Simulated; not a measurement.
# Mg2Sb2Ca, r2SCAN: a self-consistent calculation at fixed positions

Program: an electronic-structure code (development build), plane waves with its own PAW datasets. The cell is a known structure type with other elements put in, then strained and with its atoms displaced. It was generated, and needn't be a real material.

## Input

Lengths are in Å, energies in eV and positions fractional. Keys for the starting density, mixing and convergence are left out.

```yaml
crystal:
  lattice:
    - [4.619745, 0.004293, 0.003934]
    - [-2.306155, 3.965949, -0.002596]
    - [0.006555, -0.00121, 7.664665]
  atoms:
    - { symbol: Mg, position: [0.324598, 0.660492, 0.633426] }
    - { symbol: Mg, position: [0.693488, 0.347457, 0.363333] }
    - { symbol: Sb, position: [0.318481, 0.654018, 0.260977] }
    - { symbol: Sb, position: [0.668593, 0.330396, 0.741698] }
    - { symbol: Ca, position: [0.009262, 0.987871, 0.994358] }
kpoints:
  mp_grid: { grid: [5, 5, 3], shift: [0.0, 0.5, 0.5] }
magnetization:
  spin_polarized: false
scf:
  occupations: { method: fermi_dirac }
  lower_state_search: "off"
hamiltonian:
  pseudopotentials: { kind: paw }
  xc: r2scan
basis:
  ecutwfc: 500
```

## Result

- Free energy: -18677.0206 eV per cell, -3735.4041 eV per atom (its zero depends on the PAW datasets)
- Energy extrapolated to zero smearing: -18677.0206 eV per cell
- Valence electrons: 60
- k-points at the start of the run: 38
- Spin: not polarised

Electrons near each atom are the smooth valence density's integral over a sphere (radii in Å: Mg 1.40, Sb 1.40, Ca 1.40). The spheres may overlap, only waves up to 11 Å⁻¹ are summed, and the values aren't ionic charges.

| Atom | Electrons |
|---|---|
| Mg 1 | 8.94 |
| Mg 2 | 8.95 |
| Sb 3 | 13.34 |
| Sb 4 | 13.34 |
| Ca 5 | 8.32 |

Long-wave Fourier components of the smooth valence density, as the integral over the cell of the density times exp(-iG·r), in electrons:

| h k l | d, Å | Re | Im |
|---|---|---|---|
| 0 0 1 | 7.665 | -5.09 | 0.20 |
| 1 0 0 | 3.996 | -9.51 | -0.46 |
| 1 -1 0 | 3.989 | -13.2 | -0.55 |
| 0 1 0 | 3.968 | -13.5 | 0.17 |
| 0 0 2 | 3.832 | -16.7 | 0.80 |
| 1 0 1 | 3.545 | 3.09 | -1.39 |
| 1 0 -1 | 3.541 | 18.5 | 0.77 |
| 1 -1 1 | 3.541 | 20.1 | -0.84 |
| 1 -1 -1 | 3.536 | 4.40 | -1.71 |
| 0 1 -1 | 3.524 | 4.66 | -1.22 |
| 0 1 1 | 3.523 | 20.2 | 1.48 |
| 1 0 2 | 2.768 | 2.74 | 0.72 |
| 1 -1 2 | 2.766 | 24.3 | -0.63 |
| 1 0 -2 | 2.764 | 23.8 | -1.36 |

This state isn't known to be the ground state.
